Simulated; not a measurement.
# F6NaYCs2, Hartree-Fock: a self-consistent calculation at fixed positions

Program: an electronic-structure code (development build), plane waves with its own PAW datasets. The cell is a known structure type with other elements put in, at an estimated volume. It was generated, and needn't be a real material.

## Input

Lengths are in Å, energies in eV and positions fractional. Keys for the starting density, mixing and convergence are left out.

```yaml
crystal:
  lattice:
    - [0.0, 4.671391, 4.671391]
    - [4.671391, 0.0, 4.671391]
    - [4.671391, 4.671391, 0.0]
  atoms:
    - { symbol: F, position: [0.775, 0.225, 0.225] }
    - { symbol: F, position: [0.225, 0.775, 0.225] }
    - { symbol: F, position: [0.225, 0.775, 0.775] }
    - { symbol: F, position: [0.775, 0.225, 0.775] }
    - { symbol: F, position: [0.225, 0.225, 0.775] }
    - { symbol: F, position: [0.775, 0.775, 0.225] }
    - { symbol: Na, position: [0.5, 0.5, 0.5] }
    - { symbol: "Y", position: [0.0, 0.0, 0.0] }
    - { symbol: Cs, position: [0.25, 0.25, 0.25] }
    - { symbol: Cs, position: [0.75, 0.75, 0.75] }
kpoints:
  mp_grid: { grid: [2, 2, 2], shift: [0, 0, 0] }
magnetization:
  spin_polarized: false
scf:
  occupations: { method: fermi_dirac, width: 0.0478 }
hamiltonian:
  pseudopotentials: { kind: paw }
  xc: hf
basis:
  ecutwfc: 420
```

## Result

The hybrid ran on the mesh above. Its free energy and density were then corrected to a 4×4×4 mesh, by adding the change that a PBE run showed between the two meshes.

- Free energy: -21309.9680 eV per cell, -2130.9968 eV per atom (its zero depends on the PAW datasets)
- Valence electrons: 80
- k-points at the start of the run: 3
- Spin: not polarised

Electrons near each atom are the smooth valence density's integral over a sphere (radii in Å: F 0.96, Na 1.40, Y 1.40, Cs 1.40). The spheres may overlap, only waves up to 11 Å⁻¹ are summed, and the values aren't ionic charges.

| Atom | Electrons |
|---|---|
| F 1 | 6.85 |
| F 2 | 6.85 |
| F 3 | 6.85 |
| F 4 | 6.85 |
| F 5 | 6.85 |
| F 6 | 6.85 |
| Na 7 | 8.12 |
| Y 8 | 9.17 |
| Cs 9 | 6.66 |
| Cs 10 | 6.66 |

Long-wave Fourier components of the smooth valence density, as its integral over the cell times exp(-iG·r), in electrons:

| h k l | d, Å | Re | Im |
|---|---|---|---|
| 1 1 1 | 5.394 | 6.53 | 0.00 |
| 0 0 1 | 5.394 | 6.53 | 0.00 |
| 0 1 0 | 5.394 | 6.53 | 0.00 |
| 1 0 0 | 5.394 | 6.53 | 0.00 |
| 0 1 1 | 4.671 | 18.0 | 0.00 |
| 1 0 1 | 4.671 | 18.0 | 0.00 |
| 1 1 0 | 4.671 | 18.0 | 0.00 |
| 1 1 2 | 3.303 | 9.09 | 0.00 |
| 1 -1 0 | 3.303 | 9.09 | 0.00 |
| 0 1 -1 | 3.303 | 9.09 | 0.00 |
| 1 0 -1 | 3.303 | 9.09 | 0.00 |
| 1 2 1 | 3.303 | 9.09 | 0.00 |
| 2 1 1 | 3.303 | 9.09 | 0.00 |
| 0 1 2 | 2.817 | -3.15 | 0.00 |

This state isn't known to be the ground state.
